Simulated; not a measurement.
# Mg4Se4S, PBE: a self-consistent calculation at fixed positions

Program: an electronic-structure code (development build), plane waves with its own PAW datasets. The cell is a crystal's, with a point defect. It was generated, and needn't be a real material.

## Input

Lengths are in Å, energies in eV and positions fractional. Keys for the starting density, mixing and convergence are left out.

```yaml
crystal:
  lattice:
    - [-2.662293, 5.235509, 2.621339]
    - [2.949276, -2.632837, 5.559825]
    - [2.942581, 2.731547, 0.052703]
  atoms:
    - { symbol: Mg, position: [0.983828, 0.024575, 0.035269] }
    - { symbol: Mg, position: [0.027074, 0.508646, 0.561779] }
    - { symbol: Mg, position: [0.545192, 0.78623, 0.711312] }
    - { symbol: Mg, position: [0.485849, 0.232302, 0.293326] }
    - { symbol: Se, position: [0.245047, 0.391927, 0.816202] }
    - { symbol: Se, position: [0.269525, 0.853407, 0.437185] }
    - { symbol: Se, position: [0.750256, 0.1353, 0.623718] }
    - { symbol: Se, position: [0.75165, 0.603752, 0.031949] }
    - { symbol: S, position: [0.361827, 0.541488, 0.348001] }
kpoints:
  mp_grid: { grid: [3, 3, 5], shift: [0.5, 0.5, 0.0] }
magnetization:
  spin_polarized: false
scf:
  occupations: { method: fermi_dirac }
  lower_state_search: "off"
hamiltonian:
  pseudopotentials: { kind: paw }
  xc: pbe
basis:
  ecutwfc: 420
```

## Result

- Free energy: -30473.7797 eV per cell, -3385.9755 eV per atom (its zero depends on the PAW datasets)
- Energy extrapolated to zero smearing: -30473.7617 eV per cell
- Valence electrons: 110
- k-points at the start of the run: 23
- Spin: not polarised

Electrons near each atom are the smooth valence density's integral over a sphere (radii in Å: Mg 1.40, Se 1.40, S 1.32). The spheres may overlap, only waves up to 11 Å⁻¹ are summed, and the values aren't ionic charges.

| Atom | Electrons |
|---|---|
| Mg 1 | 8.82 |
| Mg 2 | 9.86 |
| Mg 3 | 9.22 |
| Mg 4 | 9.11 |
| Se 5 | 15.74 |
| Se 6 | 15.30 |
| Se 7 | 15.21 |
| Se 8 | 15.25 |
| S 9 | 6.23 |

Long-wave Fourier components of the smooth valence density, as its integral over the cell times exp(-iG·r), in electrons:

| h k l | d, Å | Re | Im |
|---|---|---|---|
| 0 1 0 | 6.691 | -6.50 | 0.60 |
| 1 0 0 | 6.112 | -4.08 | -2.55 |
| 1 -1 0 | 4.994 | -3.76 | 9.16 |
| 1 1 0 | 4.149 | 0.39 | 3.56 |
| 0 0 1 | 3.858 | -8.97 | 11.4 |
| 1 0 1 | 3.752 | 3.33 | 17.3 |
| 0 1 1 | 3.516 | -5.86 | -4.89 |
| 0 2 0 | 3.346 | 4.24 | -3.20 |
| 1 -1 1 | 3.279 | 8.15 | -7.94 |
| 1 1 1 | 3.266 | -14.6 | -17.8 |
| 1 -2 0 | 3.193 | -16.1 | 3.23 |
| 0 1 -1 | 3.192 | -13.2 | 4.86 |
| 2 0 0 | 3.056 | -17.7 | 1.39 |
| 2 -1 0 | 2.996 | 4.23 | 4.55 |

This state isn't known to be the ground state.
